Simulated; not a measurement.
# CdP, PBE0: a self-consistent calculation at fixed positions

Program: an electronic-structure code (development build), plane waves with its own PAW datasets. The cell is a known structure type with other elements put in, at an estimated volume. It was generated, and needn't be a real material.

## Input

Lengths are in Å, energies in eV and positions fractional. Keys for the starting density, mixing and convergence are left out.

```yaml
crystal:
  lattice:
    - [0.0, 2.746962, 2.746962]
    - [2.746962, 0.0, 2.746962]
    - [2.746962, 2.746962, 0.0]
  atoms:
    - { symbol: Cd, position: [0.0, 0.0, 0.0] }
    - { symbol: P, position: [0.5, 0.5, 0.5] }
kpoints:
  mp_grid: { grid: [3, 3, 3], shift: [0, 0, 0] }
magnetization:
  spin_polarized: false
scf:
  occupations: { method: methfessel_paxton, width: 0.0147 }
hamiltonian:
  pseudopotentials: { kind: paw }
  xc: pbe0
basis:
  ecutwfc: 420
```

## Result

The hybrid ran on the mesh above. Its free energy and density were then corrected to a 6×6×6 mesh, by adding the change that a PBE run showed between the two meshes.

- Free energy: -9013.0944 eV per cell, -4506.5472 eV per atom (its zero depends on the PAW datasets)
- Valence electrons: 25
- k-points at the start of the run: 4
- Spin: not polarised

Electrons near each atom are the smooth valence density's integral over a sphere (radii in Å: Cd 1.40, P 1.39). The spheres may overlap, only waves up to 11 Å⁻¹ are summed, and the values aren't ionic charges.

| Atom | Electrons |
|---|---|
| Cd 1 | 18.72 |
| P 2 | 4.28 |

Long-wave Fourier components of the smooth valence density, as its integral over the cell times exp(-iG·r), in electrons:

| h k l | d, Å | Re | Im |
|---|---|---|---|
| 0 0 1 | 3.172 | 12.0 | 0.00 |
| 0 1 0 | 3.172 | 12.0 | 0.00 |
| 1 0 0 | 3.172 | 12.0 | 0.00 |
| 1 1 1 | 3.172 | 12.0 | 0.00 |
| 0 1 1 | 2.747 | 14.0 | 0.00 |
| 1 0 1 | 2.747 | 14.0 | 0.00 |
| 1 1 0 | 2.747 | 14.0 | 0.00 |
| 0 1 -1 | 1.942 | 9.15 | 0.00 |
| 1 0 -1 | 1.942 | 9.15 | 0.00 |
| 1 1 2 | 1.942 | 9.15 | 0.00 |
| 1 2 1 | 1.942 | 9.15 | 0.00 |
| 1 -1 0 | 1.942 | 9.15 | 0.00 |
| 2 1 1 | 1.942 | 9.15 | 0.00 |
| 0 1 2 | 1.657 | 7.16 | 0.00 |

A later search on this cell and these settings reached a state 31 meV per atom lower, so the state above isn't the ground state.
